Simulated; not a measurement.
# ScFe4Al8, a composed functional: a self-consistent calculation at fixed positions

Program: an electronic-structure code (development build), plane waves with its own PAW datasets. The cell is a known structure type with other elements put in, then strained and with its atoms displaced. It was generated, and needn't be a real material.

## Input

Lengths are in Å, energies in eV and positions fractional. Keys for the starting density, mixing and convergence are left out.

```yaml
crystal:
  lattice:
    - [0.002619, 0.005, 4.987113]
    - [4.332187, -4.299817, 2.491493]
    - [4.28579, 4.25604, -2.486954]
  atoms:
    - { symbol: Sc, position: [0.994372, 0.999633, 0.005802] }
    - { symbol: Fe, position: [0.496856, 0.98944, 0.49699] }
    - { symbol: Fe, position: [0.494275, 0.498222, 0.992973] }
    - { symbol: Fe, position: [0.000951, 0.00049, 0.507119] }
    - { symbol: Fe, position: [0.003574, 0.495987, 0.997642] }
    - { symbol: Al, position: [0.492914, 0.79407, 0.783407] }
    - { symbol: Al, position: [0.282407, 0.211053, 0.77488] }
    - { symbol: Al, position: [0.508526, 0.225256, 0.226982] }
    - { symbol: Al, position: [0.73595, 0.788604, 0.214011] }
    - { symbol: Al, position: [0.013302, 0.321674, 0.336007] }
    - { symbol: Al, position: [0.330892, 0.664487, 0.341406] }
    - { symbol: Al, position: [0.012697, 0.66168, 0.657611] }
    - { symbol: Al, position: [0.662193, 0.335402, 0.665892] }
kpoints:
  mp_grid: { grid: [4, 3, 3], shift: [0.5, 0.0, 0.5] }
magnetization:
  spin_polarized: false
scf:
  occupations: { method: methfessel_paxton, width: 0.0329 }
  lower_state_search: "off"
hamiltonian:
  pseudopotentials: { kind: paw }
  xc: { exchange: { b88: 0.33, pbe: 0.67 }, correlation: lda }
basis:
  ecutwfc: 420
```

## Result

- Free energy: -24616.4146 eV per cell, -1893.5704 eV per atom (its zero depends on the PAW datasets)
- Energy extrapolated to zero smearing: -24616.4139 eV per cell
- Valence electrons: 99
- k-points at the start of the run: 18
- Spin: not polarised

Electrons near each atom are the smooth valence density's integral over a sphere (radii in Å: Sc 1.40, Fe 1.40, Al 1.40). The spheres may overlap, only waves up to 11 Å⁻¹ are summed, and the values aren't ionic charges.

| Atom | Electrons |
|---|---|
| Sc 1 | 9.58 |
| Fe 2 | 16.13 |
| Fe 3 | 16.05 |
| Fe 4 | 16.20 |
| Fe 5 | 16.06 |
| Al 6 | 2.57 |
| Al 7 | 2.55 |
| Al 8 | 2.53 |
| Al 9 | 2.49 |
| Al 10 | 2.36 |
| Al 11 | 2.35 |
| Al 12 | 2.34 |
| Al 13 | 2.34 |

Long-wave Fourier components of the smooth valence density, as its integral over the cell times exp(-iG·r), in electrons:

| h k l | d, Å | Re | Im |
|---|---|---|---|
| 0 1 0 | 6.104 | 7.18 | 0.26 |
| 0 0 1 | 6.043 | 6.53 | 0.92 |
| 1 1 0 | 4.318 | 6.38 | -0.07 |
| 1 0 -1 | 4.314 | 6.02 | 0.24 |
| 1 0 0 | 4.313 | 6.31 | -1.09 |
| 0 1 1 | 4.309 | -44.4 | -1.89 |
| 1 1 -1 | 4.305 | 5.77 | 1.20 |
| 0 1 -1 | 4.280 | -44.2 | -0.52 |
| 1 2 0 | 3.055 | 6.00 | -2.19 |
| 1 -1 -1 | 3.055 | 6.12 | -0.09 |
| 0 2 0 | 3.052 | 49.5 | 2.45 |
| 1 -1 0 | 3.049 | 6.12 | 1.55 |
| 1 2 -1 | 3.045 | 6.04 | 1.57 |
| 1 1 1 | 3.042 | 6.16 | 2.64 |

This state isn't known to be the ground state.
